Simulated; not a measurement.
# Ir4Lu4Si4, PBEsol with spin-orbit coupling: a self-consistent calculation at fixed positions

Program: an electronic-structure code (development build), plane waves with its own PAW datasets. The cell is strained, with displaced atoms. It was generated, and needn't be a real material.

## Input

Lengths are in Å, energies in eV and positions fractional. Keys for the starting density, mixing and convergence are left out.

```yaml
crystal:
  lattice:
    - [6.386662, 0.029722, 0.062748]
    - [0.018482, 4.152574, 0.026047]
    - [0.070176, 0.046845, 6.981677]
  atoms:
    - { symbol: Ir, position: [0.330212, 0.234738, 0.446251] }
    - { symbol: Ir, position: [0.157442, 0.747226, 0.93294] }
    - { symbol: Ir, position: [0.845503, 0.271114, 0.067445] }
    - { symbol: Ir, position: [0.653718, 0.738119, 0.559827] }
    - { symbol: Lu, position: [0.980034, 0.254008, 0.673304] }
    - { symbol: Lu, position: [0.524799, 0.745493, 0.191326] }
    - { symbol: Lu, position: [0.491007, 0.268398, 0.810599] }
    - { symbol: Lu, position: [0.016724, 0.748873, 0.31331] }
    - { symbol: Si, position: [0.203329, 0.242239, 0.116269] }
    - { symbol: Si, position: [0.29395, 0.738872, 0.611059] }
    - { symbol: Si, position: [0.696014, 0.253146, 0.385478] }
    - { symbol: Si, position: [0.791693, 0.751074, 0.882795] }
kpoints:
  mp_grid: { grid: [3, 4, 3], shift: [0.0, 0.0, 0.0] }
magnetization:
  noncollinear: true
  spin_orbit: true
scf:
  occupations: { method: fermi_dirac }
hamiltonian:
  pseudopotentials: { kind: paw_fr }
  xc: pbesol
basis:
  ecutwfc: 420
```

## Result

- Free energy: -108332.1028 eV per cell, -9027.6752 eV per atom (its zero depends on the PAW datasets)
- Energy extrapolated to zero smearing: -108332.0373 eV per cell
- Valence electrons: 184
- k-points at the start of the run: 19
- Spin: spinor wavefunctions, with every site's spin moment under 0.01 μB

Electrons near each atom are the smooth valence density's integral over a sphere (radii in Å: Ir 1.40, Lu 1.40, Si 1.40). The spheres may overlap, only waves up to 11 Å⁻¹ are summed, and the values aren't ionic charges.

| Atom | Electrons |
|---|---|
| Ir 1 | 16.48 |
| Ir 2 | 16.36 |
| Ir 3 | 16.40 |
| Ir 4 | 16.49 |
| Lu 5 | 23.26 |
| Lu 6 | 23.25 |
| Lu 7 | 23.24 |
| Lu 8 | 23.27 |
| Si 9 | 4.10 |
| Si 10 | 4.29 |
| Si 11 | 4.21 |
| Si 12 | 4.09 |

Long-wave Fourier components of the smooth valence density, as its integral over the cell times exp(-iG·r), in electrons:

| h k l | d, Å | Re | Im |
|---|---|---|---|
| 0 0 1 | 6.980 | -3.59 | -0.44 |
| 1 0 0 | 6.386 | 0.78 | 1.70 |
| 1 0 1 | 4.759 | -2.94 | -0.48 |
| 1 0 -1 | 4.666 | -4.82 | 2.74 |
| 0 1 0 | 4.152 | -5.28 | 0.27 |
| 0 1 1 | 3.589 | 45.0 | -0.58 |
| 0 1 -1 | 3.549 | -49.6 | 3.56 |
| 1 1 0 | 3.495 | 1.02 | -3.71 |
| 0 0 2 | 3.490 | -18.1 | -2.36 |
| 1 -1 0 | 3.467 | 1.27 | -1.81 |
| 2 0 0 | 3.193 | 47.6 | -3.80 |
| 1 1 1 | 3.153 | 23.6 | 6.20 |
| 1 -1 1 | 3.105 | -24.1 | -1.69 |
| 1 -1 -1 | 3.105 | -25.8 | -1.63 |

This state isn't known to be the ground state.
